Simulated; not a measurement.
# B2Tm, PBE0: a self-consistent calculation at fixed positions

Program: an electronic-structure code (development build), plane waves with its own PAW datasets. The cell is a known structure type with other elements put in, at an estimated volume. It was generated, and needn't be a real material.

## Input

Lengths are in Å, energies in eV and positions fractional. Keys for the starting density, mixing and convergence are left out.

```yaml
crystal:
  lattice:
    - [3.306339, 0.0, 0.0]
    - [-1.65317, 2.863376, 0.0]
    - [0.0, 0.0, 3.548056]
  atoms:
    - { symbol: B, position: [0.3333, 0.6667, 0.5] }
    - { symbol: B, position: [0.6666, 0.3333, 0.5] }
    - { symbol: Tm, position: [0.0, 0.0, 0.0], spin: 2.0 }
kpoints:
  mp_grid: { grid: [4, 4, 3], shift: [0, 0, 0] }
magnetization:
  spin_polarized: true
scf:
  occupations: { method: gaussian, width: 0.2791 }
hamiltonian:
  pseudopotentials: { kind: paw }
  xc: pbe0
basis:
  ecutwfc: 420
```

## Result

The hybrid ran on the mesh above. Its free energy and density were then corrected to a 6×6×5 mesh, by adding the change that a PBE run showed between the two meshes.

- Free energy: -13222.5565 eV per cell, -4407.5188 eV per atom (its zero depends on the PAW datasets)
- Valence electrons: 29
- Spin: collinear
- Total spin moment of the cell: about 2.1 μB

Electrons near each atom are the smooth valence density's integral over a sphere (radii in Å: B 1.15, Tm 1.40). The spheres may overlap, only waves up to 11 Å⁻¹ are summed, and the values aren't ionic charges. The spin moments are the program's own, from other spheres that don't overlap.

| Atom | Electrons | Spin moment, μB |
|---|---|---|
| B 1 | 2.99 | -0.01 |
| B 2 | 2.99 | -0.01 |
| Tm 3 | 21.08 | 2.04 |

Long-wave Fourier components of the smooth valence density, as its integral over the cell times exp(-iG·r), in electrons:

| h k l | d, Å | Re | Im |
|---|---|---|---|
| 0 0 1 | 3.548 | 13.6 | 0.00 |
| 0 1 0 | 2.863 | 13.8 | 0.00 |
| 1 0 0 | 2.863 | 13.8 | 0.00 |
| 1 -1 0 | 2.863 | 13.8 | 0.00 |
| 0 1 1 | 2.228 | 13.3 | 0.00 |
| 0 1 -1 | 2.228 | 13.3 | 0.00 |
| 1 0 1 | 2.228 | 13.3 | 0.00 |
| 1 0 -1 | 2.228 | 13.3 | 0.00 |
| 1 -1 1 | 2.228 | 13.3 | 0.00 |
| 1 -1 -1 | 2.228 | 13.3 | 0.00 |
| 0 0 2 | 1.774 | 10.5 | 0.00 |
| 1 1 0 | 1.653 | 9.41 | 0.00 |
| 1 -2 0 | 1.653 | 9.41 | 0.00 |
| 2 -1 0 | 1.653 | 9.37 | 0.00 |

This state isn't known to be the ground state. A hybrid can settle in a wrong state on a partly filled d or f shell, so these values are doubtful.
